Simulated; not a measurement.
# Ni2TbSiP, PBE: a self-consistent calculation at fixed positions

Program: an electronic-structure code (development build), plane waves with its own PAW datasets. The cell is a crystal's, with a point defect. It was generated, and needn't be a real material.

## Input

Lengths are in Å, energies in eV and positions fractional. Keys for the starting density, mixing and convergence are left out.

```yaml
crystal:
  lattice:
    - [-0.020382, 3.720689, -0.011531]
    - [3.675205, -0.020382, 0.068587]
    - [1.744445, 1.864102, -4.826203]
  atoms:
    - { symbol: Ni, position: [0.781619, 0.277276, 0.472692] }
    - { symbol: Ni, position: [0.284068, 0.757371, 0.487562] }
    - { symbol: Tb, position: [0.982428, 0.971118, 0.00872] }
    - { symbol: Si, position: [0.384674, 0.439143, 0.219225] }
    - { symbol: P, position: [0.601628, 0.619171, 0.739752] }
kpoints:
  mp_grid: { grid: [5, 5, 4], shift: [0.5, 0.0, 0.5] }
magnetization:
  spin_polarized: true
scf:
  occupations: { method: fermi_dirac }
hamiltonian:
  pseudopotentials: { kind: paw }
  xc: pbe
basis:
  ecutwfc: 420
```

## Result

- Free energy: -23018.2868 eV per cell, -4603.6574 eV per atom (its zero depends on the PAW datasets)
- Energy extrapolated to zero smearing: -23018.1733 eV per cell
- Valence electrons: 64
- k-points at the start of the run: 50
- Spin: collinear
- Total spin moment of the cell: about 6.0 μB

Electrons near each atom are the smooth valence density's integral over a sphere (radii in Å: Ni 1.38, Tb 1.40, Si 1.40, P 1.39). The spheres may overlap, only waves up to 11 Å⁻¹ are summed, and the values aren't ionic charges. The spin moments are the program's own, from other spheres that don't overlap.

| Atom | Electrons | Spin moment, μB |
|---|---|---|
| Ni 1 | 18.40 | 0.04 |
| Ni 2 | 18.47 | 0.03 |
| Tb 3 | 17.03 | 5.91 |
| Si 4 | 4.34 | -0.01 |
| P 5 | 5.35 | -0.01 |

Long-wave Fourier components of the smooth valence density, as its integral over the cell times exp(-iG·r), in electrons:

| h k l | d, Å | Re | Im |
|---|---|---|---|
| 0 0 1 | 4.852 | -16.3 | -3.95 |
| 1 0 1 | 3.481 | 11.9 | -0.42 |
| 0 1 0 | 3.477 | 7.59 | 3.56 |
| 1 0 0 | 3.467 | 9.45 | 1.80 |
| 0 1 1 | 3.396 | 10.8 | 1.16 |
| 1 -1 0 | 2.628 | -13.1 | 2.18 |
| 1 1 1 | 2.600 | -13.1 | 7.32 |
| 0 1 -1 | 2.472 | 12.9 | 1.85 |
| 1 0 2 | 2.448 | 8.23 | -0.16 |
| 1 0 -1 | 2.434 | 9.39 | 2.25 |
| 0 0 2 | 2.426 | 31.2 | 4.64 |
| 0 1 2 | 2.386 | 11.1 | 0.51 |
| 1 -1 1 | 2.340 | 32.5 | 0.01 |
| 1 1 0 | 2.312 | 31.1 | -5.20 |

This state isn't known to be the ground state. An open f shell has many self-consistent states, and a run often ends in a higher one.
